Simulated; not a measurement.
# N4H8MnCl2, a composed functional: a self-consistent calculation at fixed positions

Program: an electronic-structure code (development build), plane waves with its own PAW datasets. The cell is strained, with displaced atoms. It was generated, and needn't be a real material.

## Input

Lengths are in Å, energies in eV and positions fractional. Keys for the starting density, mixing and convergence are left out.

```yaml
crystal:
  lattice:
    - [4.525981, 3.996465, -0.001535]
    - [4.520515, -3.99027, -0.006827]
    - [1.146027, -0.001949, -4.121737]
  atoms:
    - { symbol: "N", position: [0.252904, 0.851097, 0.6397] }
    - { symbol: "N", position: [0.146948, 0.740046, 0.394448] }
    - { symbol: "N", position: [0.762127, 0.148046, 0.350713] }
    - { symbol: "N", position: [0.843571, 0.270555, 0.596996] }
    - { symbol: H, position: [0.344927, 0.000884, 0.480265] }
    - { symbol: H, position: [0.02548, 0.65803, 0.49161] }
    - { symbol: H, position: [0.677811, 0.0147, 0.528483] }
    - { symbol: H, position: [0.000386, 0.320769, 0.472848] }
    - { symbol: Mn, position: [0.001246, 0.999294, 0.993371] }
    - { symbol: Cl, position: [0.286128, 0.27624, 0.010466] }
    - { symbol: Cl, position: [0.703295, 0.718339, 0.017678] }
    - { symbol: H, position: [0.379835, 0.721018, 0.701184] }
    - { symbol: H, position: [0.275715, 0.62942, 0.284676] }
    - { symbol: H, position: [0.633776, 0.269666, 0.311463] }
    - { symbol: H, position: [0.750115, 0.358769, 0.685606] }
kpoints:
  mp_grid: { grid: [3, 3, 5], shift: [0.0, 0.0, 0.0] }
magnetization:
  spin_polarized: false
scf:
  occupations: { method: tetrahedron }
  lower_state_search: "off"
hamiltonian:
  pseudopotentials: { kind: paw }
  xc: { exchange: { slater: 0.21, rpw86: 0.79 }, correlation: pbe }
basis:
  ecutwfc: 420
```

## Result

- Free energy: -7725.1123 eV per cell, -515.0075 eV per atom (its zero depends on the PAW datasets)
- Valence electrons: 57
- k-points at the start of the run: 23
- Spin: not polarised

Electrons near each atom are the smooth valence density's integral over a sphere (radii in Å: N 1.02, H 0.66, Mn 1.40, Cl 1.28). The spheres may overlap, only waves up to 11 Å⁻¹ are summed, and the values aren't ionic charges.

| Atom | Electrons |
|---|---|
| N 1 | 5.10 |
| N 2 | 5.31 |
| N 3 | 5.23 |
| N 4 | 5.48 |
| H 5 | 0.75 |
| H 6 | 1.17 |
| H 7 | 0.84 |
| H 8 | 0.92 |
| Mn 9 | 14.23 |
| Cl 10 | 6.17 |
| Cl 11 | 6.16 |
| H 12 | 0.88 |
| H 13 | 0.88 |
| H 14 | 0.97 |
| H 15 | 1.43 |

Long-wave Fourier components of the smooth valence density, as its integral over the cell times exp(-iG·r), in electrons:

| h k l | d, Å | Re | Im |
|---|---|---|---|
| 1 0 0 | 5.893 | 15.4 | -0.05 |
| 0 1 0 | 5.883 | 15.3 | -0.10 |
| 1 1 0 | 4.357 | 17.1 | -0.84 |
| 0 0 1 | 4.121 | 6.93 | -0.83 |
| 1 -1 0 | 3.993 | 5.03 | 0.20 |
| 0 1 1 | 3.708 | 7.09 | 0.71 |
| 1 0 1 | 3.706 | 7.18 | -0.23 |
| 1 1 1 | 3.500 | 3.16 | 0.70 |
| 1 0 -1 | 3.122 | 3.33 | -0.41 |
| 0 1 -1 | 3.118 | 7.35 | -0.24 |
| 2 0 0 | 2.946 | -5.01 | 0.02 |
| 0 2 0 | 2.941 | -5.24 | 0.05 |
| 1 -1 -1 | 2.870 | 24.6 | 0.29 |
| 1 -1 1 | 2.866 | 26.7 | -0.12 |

This state isn't known to be the ground state.
